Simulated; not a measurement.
# S4Yb2Ni2, PBE: a self-consistent calculation at fixed positions

Program: an electronic-structure code (development build), plane waves with its own PAW datasets. The cell is a known structure type with other elements put in, then strained and with its atoms displaced. It was generated, and needn't be a real material.

## Input

Lengths are in Å, energies in eV and positions fractional. Keys for the starting density, mixing and convergence are left out.

```yaml
crystal:
  lattice:
    - [4.153861, -0.01129, -0.06822]
    - [-0.01129, 4.150117, 0.001761]
    - [-0.136947, 0.003534, 8.480328]
  atoms:
    - { symbol: S, position: [0.712689, 0.238455, 0.505807] }
    - { symbol: S, position: [0.276734, 0.719081, 0.489912] }
    - { symbol: S, position: [0.341949, 0.194919, 0.129072] }
    - { symbol: S, position: [0.740433, 0.758788, 0.836311] }
    - { symbol: Yb, position: [0.273953, 0.242068, 0.813087] }
    - { symbol: Yb, position: [0.755944, 0.770328, 0.191611] }
    - { symbol: Ni, position: [0.280252, 0.272605, 0.41977] }
    - { symbol: Ni, position: [0.792193, 0.727618, 0.614955] }
kpoints:
  mp_grid: { grid: [4, 4, 2], shift: [0.5, 0.0, 0.5] }
magnetization:
  spin_polarized: false
scf:
  occupations: { method: fermi_dirac }
  lower_state_search: "off"
hamiltonian:
  pseudopotentials: { kind: paw }
  xc: pbe
basis:
  ecutwfc: 420
```

## Result

- Free energy: -42884.5031 eV per cell, -5360.5629 eV per atom (its zero depends on the PAW datasets)
- Energy extrapolated to zero smearing: -42884.3390 eV per cell
- Valence electrons: 108
- k-points at the start of the run: 16
- Spin: not polarised

Electrons near each atom are the smooth valence density's integral over a sphere (radii in Å: S 1.32, Yb 1.40, Ni 1.38). The spheres may overlap, only waves up to 11 Å⁻¹ are summed, and the values aren't ionic charges.

| Atom | Electrons |
|---|---|
| S 1 | 5.82 |
| S 2 | 5.80 |
| S 3 | 5.44 |
| S 4 | 5.81 |
| Yb 5 | 21.97 |
| Yb 6 | 21.98 |
| Ni 7 | 18.60 |
| Ni 8 | 18.48 |

Long-wave Fourier components of the smooth valence density, as its integral over the cell times exp(-iG·r), in electrons:

| h k l | d, Å | Re | Im |
|---|---|---|---|
| 0 0 1 | 8.477 | -15.5 | 3.41 |
| 0 0 2 | 4.239 | -11.8 | -1.72 |
| 1 0 0 | 4.152 | -5.09 | 0.50 |
| 0 1 0 | 4.150 | 0.20 | 0.03 |
| 1 0 -1 | 3.778 | -13.1 | -0.64 |
| 0 1 1 | 3.728 | 17.8 | -1.53 |
| 0 1 -1 | 3.726 | -5.80 | 3.25 |
| 1 0 1 | 3.682 | 10.3 | 3.45 |
| 1 0 -2 | 3.016 | -43.4 | -0.93 |
| 0 1 2 | 2.966 | 38.0 | -8.68 |
| 0 1 -2 | 2.964 | -45.6 | -5.83 |
| 1 -1 0 | 2.943 | 57.1 | -9.03 |
| 1 1 0 | 2.927 | -58.3 | 11.8 |
| 1 0 2 | 2.919 | 41.8 | -13.9 |

This state isn't known to be the ground state.
